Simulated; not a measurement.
# CRh2B2Ce, a composed functional: a self-consistent calculation at fixed positions

Program: an electronic-structure code (development build), plane waves with its own PAW datasets. The cell matches entry 1531790 of the Crystallography Open Database, at 0.986 times its volume per atom.

## Input

Lengths are in Å, energies in eV and positions fractional. Keys for the starting density, mixing and convergence are left out.

```yaml
crystal:
  lattice:
    - [-1.91216694, 1.91216694, 5.06328669]
    - [1.91216694, -1.91216694, 5.06328669]
    - [1.91216694, 1.91216694, -5.06328669]
  atoms:
    - { symbol: C, position: [0.0, 0.0, 0.0] }
    - { symbol: Rh, position: [0.75, 0.25, 0.5] }
    - { symbol: Rh, position: [0.25, 0.75, 0.5] }
    - { symbol: B, position: [0.14772, 0.14772, 0.0] }
    - { symbol: B, position: [0.85228, 0.85228, 0.0] }
    - { symbol: Ce, position: [0.5, 0.5, 0.0] }
kpoints:
  mp_grid: { grid: [5, 5, 7], shift: [0.5, 0.5, 0.5] }
magnetization:
  spin_polarized: false
scf:
  occupations: { method: fermi_dirac }
  lower_state_search: "off"
hamiltonian:
  pseudopotentials: { kind: paw }
  xc:
    exchange: { pbe: { weight: 1.0, kappa: 1.282, mu: 0.2454 } }
    correlation: pbe
basis:
  ecutwfc: 420
```

## Result

- Free energy: -20040.4761 eV per cell, -3340.0793 eV per atom (its zero depends on the PAW datasets)
- Energy extrapolated to zero smearing: -20040.4081 eV per cell
- Valence electrons: 56
- k-points at the start of the run: 54
- Spin: not polarised

Electrons near each atom are the smooth valence density's integral over a sphere (radii in Å: C 1.06, Rh 1.40, B 1.15, Ce 1.40). The spheres may overlap, only waves up to 11 Å⁻¹ are summed, and the values aren't ionic charges.

| Atom | Electrons |
|---|---|
| C 1 | 4.20 |
| Rh 2 | 16.72 |
| Rh 3 | 16.72 |
| B 4 | 3.49 |
| B 5 | 3.49 |
| Ce 6 | 9.35 |

Long-wave Fourier components of the smooth valence density, as its integral over the cell times exp(-iG·r), in electrons:

| h k l | d, Å | Re | Im |
|---|---|---|---|
| 1 1 -1 | 5.063 | -18.3 | 0.00 |
| 1 0 -1 | 3.578 | -1.01 | 0.00 |
| 0 1 0 | 3.578 | -1.01 | 0.00 |
| 0 1 -1 | 3.578 | -1.01 | 0.00 |
| 1 0 0 | 3.578 | -1.01 | 0.00 |
| 0 0 1 | 2.704 | -11.3 | 0.00 |
| 1 -1 0 | 2.704 | -11.3 | 0.00 |
| 2 2 -2 | 2.532 | 21.6 | 0.00 |
| 2 1 -2 | 2.531 | -3.12 | 0.00 |
| 1 2 -2 | 2.531 | -3.12 | 0.00 |
| 1 2 -1 | 2.531 | -3.12 | 0.00 |
| 2 1 -1 | 2.531 | -3.12 | 0.00 |
| 0 2 -1 | 2.385 | 21.0 | 0.00 |
| 1 1 0 | 2.385 | 21.0 | 0.00 |

This state isn't known to be the ground state.
